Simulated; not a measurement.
# Ni3SiS4, PBE: a self-consistent calculation at fixed positions

Program: an electronic-structure code (development build), plane waves with its own PAW datasets. The cell is a known structure type with other elements put in, then strained and with its atoms displaced. It was generated, and needn't be a real material.

## Input

Lengths are in Å, energies in eV and positions fractional. Keys for the starting density, mixing and convergence are left out.

```yaml
crystal:
  lattice:
    - [-0.081071, 5.212263, -0.024105]
    - [5.005739, -0.081071, 0.097429]
    - [2.366874, 2.589213, -4.913615]
  atoms:
    - { symbol: Ni, position: [0.003778, 0.011637, 0.991441], spin: 2, spin_axis: [1.0, 0.0, 0.0] }
    - { symbol: Si, position: [0.513285, 0.496495, 0.026799] }
    - { symbol: Ni, position: [0.74336, 0.262283, 0.497374], spin: 2, spin_axis: [-0.5, 0.86602, 0.0] }
    - { symbol: Ni, position: [0.244009, 0.753619, 0.510721], spin: 2, spin_axis: [-0.49999, -0.86603, 0.0] }
    - { symbol: S, position: [0.380745, 0.397936, 0.753495] }
    - { symbol: S, position: [0.609568, 0.150896, 0.247264] }
    - { symbol: S, position: [0.86771, 0.861515, 0.743385] }
    - { symbol: S, position: [0.162038, 0.606899, 0.238116] }
kpoints:
  mp_grid: { grid: [4, 4, 4], shift: [0.0, 0.5, 0.0] }
magnetization:
  noncollinear: true
  spin_orbit: false
scf:
  occupations: { method: fermi_dirac }
hamiltonian:
  pseudopotentials: { kind: paw }
  xc: pbe
basis:
  ecutwfc: 420
```

## Result

- Free energy: -21765.5406 eV per cell, -2720.6926 eV per atom (its zero depends on the PAW datasets)
- Energy extrapolated to zero smearing: -21765.4170 eV per cell
- Valence electrons: 82
- k-points at the start of the run: 32
- Spin: spinor wavefunctions, with every site's spin moment under 0.01 μB

Electrons near each atom are the smooth valence density's integral over a sphere (radii in Å: Ni 1.38, Si 1.40, S 1.32). The spheres may overlap, only waves up to 11 Å⁻¹ are summed, and the values aren't ionic charges.

| Atom | Electrons |
|---|---|
| Ni 1 | 17.70 |
| Si 2 | 4.51 |
| Ni 3 | 17.96 |
| Ni 4 | 18.10 |
| S 5 | 5.62 |
| S 6 | 5.80 |
| S 7 | 5.72 |
| S 8 | 5.72 |

Long-wave Fourier components of the smooth valence density, as its integral over the cell times exp(-iG·r), in electrons:

| h k l | d, Å | Re | Im |
|---|---|---|---|
| 0 0 1 | 4.947 | -13.3 | 1.31 |
| 1 0 1 | 4.626 | 13.8 | 1.44 |
| 1 0 0 | 4.594 | 12.2 | -0.89 |
| 0 1 0 | 4.534 | 11.1 | -1.26 |
| 0 1 1 | 4.396 | 11.2 | 0.17 |
| 1 -1 0 | 3.666 | -12.8 | -1.55 |
| 1 1 1 | 3.553 | -13.0 | -0.17 |
| 1 -1 1 | 2.995 | 41.3 | 13.1 |
| 1 1 0 | 2.916 | 41.7 | 8.20 |
| 1 -1 -1 | 2.898 | 40.5 | -6.36 |
| 1 1 2 | 2.857 | 40.5 | -11.2 |
| 0 1 -1 | 2.803 | 14.7 | -2.05 |
| 1 0 2 | 2.797 | 10.8 | 1.55 |
| 1 0 -1 | 2.776 | 11.8 | -1.85 |

This state isn't known to be the ground state.
